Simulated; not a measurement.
# Zr2In2Au3Mn, r2SCAN: a self-consistent calculation at fixed positions

Program: an electronic-structure code (development build), plane waves with its own PAW datasets. The cell is a crystal's, with a point defect. It was generated, and needn't be a real material.

## Input

Lengths are in Å, energies in eV and positions fractional. Keys for the starting density, mixing and convergence are left out.

```yaml
crystal:
  lattice:
    - [-3.373154, 0.00108, 3.352061]
    - [3.39038, -0.004554, 3.369287]
    - [-0.005634, 6.759852, -0.003474]
  atoms:
    - { symbol: Zr, position: [0.974011, 0.015944, 0.502221] }
    - { symbol: Zr, position: [0.516685, 0.47555, 0.004572] }
    - { symbol: In, position: [0.022484, 0.946737, 0.005736] }
    - { symbol: In, position: [0.519069, 0.489733, 0.511849] }
    - { symbol: Au, position: [0.029251, 0.534974, 0.277734] }
    - { symbol: Au, position: [0.497349, 0.055402, 0.739645] }
    - { symbol: Au, position: [0.010534, 0.496095, 0.747145] }
    - { symbol: Mn, position: [0.493632, 0.930685, 0.22954] }
kpoints:
  mp_grid: { grid: [4, 4, 3], shift: [0.0, 0.0, 0.0] }
magnetization:
  spin_polarized: false
scf:
  occupations: { method: tetrahedron }
  lower_state_search: "off"
hamiltonian:
  pseudopotentials: { kind: paw }
  xc: r2scan
basis:
  ecutwfc: 500
```

## Result

- Free energy: -63009.1284 eV per cell, -7876.1411 eV per atom (its zero depends on the PAW datasets)
- Valence electrons: 122
- k-points at the start of the run: 26
- Spin: not polarised

Electrons near each atom are the smooth valence density's integral over a sphere (radii in Å: Zr 1.40, In 1.40, Au 1.40, Mn 1.40). The spheres may overlap, only waves up to 11 Å⁻¹ are summed, and the values aren't ionic charges.

| Atom | Electrons |
|---|---|
| Zr 1 | 9.94 |
| Zr 2 | 9.96 |
| In 3 | 11.56 |
| In 4 | 11.61 |
| Au 5 | 18.01 |
| Au 6 | 18.05 |
| Au 7 | 18.04 |
| Mn 8 | 14.37 |

Long-wave Fourier components of the smooth valence density, as its integral over the cell times exp(-iG·r), in electrons:

| h k l | d, Å | Re | Im |
|---|---|---|---|
| 0 0 1 | 6.760 | -2.57 | 3.88 |
| 0 1 0 | 4.780 | -4.93 | 3.63 |
| 1 0 0 | 4.755 | 2.29 | -2.51 |
| 0 1 -1 | 3.906 | -7.42 | 2.36 |
| 0 1 1 | 3.899 | 19.3 | 4.92 |
| 1 0 1 | 3.890 | -2.10 | -4.92 |
| 1 0 -1 | 3.889 | 1.86 | 0.07 |
| 1 -1 0 | 3.382 | -19.7 | -4.88 |
| 0 0 2 | 3.380 | -18.8 | -3.01 |
| 1 1 0 | 3.361 | -17.1 | 6.57 |
| 1 -1 1 | 3.026 | 7.76 | -5.68 |
| 1 -1 -1 | 3.022 | -5.64 | -2.89 |
| 1 1 -1 | 3.010 | 6.00 | 2.94 |
| 1 1 1 | 3.008 | -2.96 | -2.74 |

This state isn't known to be the ground state.
